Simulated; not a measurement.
# O4Tl2Al2F, a composed functional: a self-consistent calculation at fixed positions

Program: an electronic-structure code (development build), plane waves with its own PAW datasets. The cell is a crystal's, with a point defect. It was generated, and needn't be a real material.

## Input

Lengths are in Å, energies in eV and positions fractional. Keys for the starting density, mixing and convergence are left out.

```yaml
crystal:
  lattice:
    - [2.887926, 5.009953, 0.002937]
    - [-2.886027, 5.008857, 0.004468]
    - [-2.887975, 1.672924, 4.931604]
  atoms:
    - { symbol: O, position: [0.524775, 0.464494, 0.983693] }
    - { symbol: O, position: [0.996438, 0.487408, 0.987841] }
    - { symbol: O, position: [0.462754, 0.011281, 0.984496] }
    - { symbol: O, position: [0.514952, 0.980647, 0.479387] }
    - { symbol: Tl, position: [0.138062, 0.740471, 0.39126] }
    - { symbol: Tl, position: [0.882763, 0.227742, 0.657613] }
    - { symbol: Al, position: [0.392042, 0.24361, 0.144189] }
    - { symbol: Al, position: [0.630912, 0.74414, 0.861491] }
    - { symbol: F, position: [0.703426, 0.811341, 0.322464] }
kpoints:
  mp_grid: { grid: [2, 3, 2], shift: [0, 0, 0] }
magnetization:
  spin_polarized: false
scf:
  occupations: { method: fermi_dirac, width: 0.0929 }
hamiltonian:
  pseudopotentials: { kind: paw }
  xc:
    exchange: pbe
    correlation: pbe
    exx: { coeff: 0.394, omega: 0.3 }
basis:
  ecutwfc: 420
```

## Result

The hybrid ran on the mesh above. Its free energy and density were then corrected to a 4×4×4 mesh, by adding the change that a PBE run showed between the two meshes.

- Free energy: -27051.1563 eV per cell, -3005.6840 eV per atom (its zero depends on the PAW datasets)
- Valence electrons: 63
- k-points at the start of the run: 8
- Spin: not polarised

Electrons near each atom are the smooth valence density's integral over a sphere (radii in Å: O 0.95, Tl 1.40, Al 1.40, F 0.96). The spheres may overlap, only waves up to 11 Å⁻¹ are summed, and the values aren't ionic charges.

| Atom | Electrons |
|---|---|
| O 1 | 5.83 |
| O 2 | 5.79 |
| O 3 | 5.70 |
| O 4 | 5.82 |
| Tl 5 | 11.13 |
| Tl 6 | 11.11 |
| Al 7 | 4.58 |
| Al 8 | 3.68 |
| F 9 | 6.83 |

Long-wave Fourier components of the smooth valence density, as its integral over the cell times exp(-iG·r), in electrons:

| h k l | d, Å | Re | Im |
|---|---|---|---|
| 0 0 1 | 4.930 | -2.78 | -2.87 |
| 1 1 0 | 4.742 | -4.56 | -0.09 |
| 1 0 0 | 4.740 | -1.11 | 5.49 |
| 0 1 1 | 4.740 | 5.41 | -9.33 |
| 1 1 1 | 4.150 | 3.38 | 4.61 |
| 1 0 -1 | 4.143 | -3.11 | -4.82 |
| 0 1 0 | 4.141 | 2.95 | 4.37 |
| 0 1 2 | 2.975 | -19.4 | 0.59 |
| 1 0 1 | 2.974 | -8.54 | 1.59 |
| 1 1 -1 | 2.973 | -12.2 | -8.62 |
| 2 1 0 | 2.891 | 14.4 | -4.51 |
| 1 2 1 | 2.890 | 10.9 | 3.76 |
| 1 -1 -1 | 2.887 | 8.54 | -1.88 |
| 1 1 2 | 2.549 | -12.9 | -4.46 |

This state isn't known to be the ground state.
